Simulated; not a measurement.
# VCoSb, r2SCAN: a self-consistent calculation at fixed positions

Program: an electronic-structure code (development build), plane waves with its own PAW datasets. The cell is a known structure type with other elements put in, at an estimated volume. It was generated, and needn't be a real material.

## Input

Lengths are in Å, energies in eV and positions fractional. Keys for the starting density, mixing and convergence are left out.

```yaml
crystal:
  lattice:
    - [0.0, 2.939621, 2.939621]
    - [2.939621, 0.0, 2.939621]
    - [2.939621, 2.939621, 0.0]
  atoms:
    - { symbol: V, position: [0.5, 0.5, 0.5] }
    - { symbol: Co, position: [0.25, 0.25, 0.25] }
    - { symbol: Sb, position: [0.0, 0.0, 0.0] }
kpoints:
  mp_grid: { grid: [5, 5, 5], shift: [0.0, 0.0, 0.0] }
magnetization:
  spin_polarized: false
scf:
  occupations: { method: tetrahedron }
  lower_state_search: "off"
hamiltonian:
  pseudopotentials: { kind: paw }
  xc: r2scan
basis:
  ecutwfc: 500
```

## Result

- Free energy: -14547.9323 eV per cell, -4849.3108 eV per atom (its zero depends on the PAW datasets)
- Valence electrons: 45
- k-points at the start of the run: 10
- Spin: not polarised

Electrons near each atom are the smooth valence density's integral over a sphere (radii in Å: V 1.40, Co 1.39, Sb 1.40). The spheres may overlap, only waves up to 11 Å⁻¹ are summed, and the values aren't ionic charges.

| Atom | Electrons |
|---|---|
| V 1 | 12.16 |
| Co 2 | 17.16 |
| Sb 3 | 13.44 |

Long-wave Fourier components of the smooth valence density, as its integral over the cell times exp(-iG·r), in electrons:

| h k l | d, Å | Re | Im |
|---|---|---|---|
| 1 1 1 | 3.394 | 0.74 | 13.4 |
| 0 0 1 | 3.394 | 0.74 | -13.4 |
| 0 1 0 | 3.394 | 0.74 | -13.4 |
| 1 0 0 | 3.394 | 0.74 | -13.4 |
| 0 1 1 | 2.940 | 4.35 | 0.00 |
| 1 0 1 | 2.940 | 4.35 | 0.00 |
| 1 1 0 | 2.940 | 4.35 | 0.00 |
| 1 2 1 | 2.079 | 21.9 | 0.00 |
| 2 1 1 | 2.079 | 21.9 | 0.00 |
| 0 1 -1 | 2.079 | 21.9 | 0.00 |
| 1 0 -1 | 2.079 | 21.9 | 0.00 |
| 1 1 2 | 2.079 | 21.9 | 0.00 |
| 1 -1 0 | 2.079 | 21.9 | 0.00 |
| 0 2 1 | 1.773 | 0.13 | 8.42 |

This state isn't known to be the ground state.
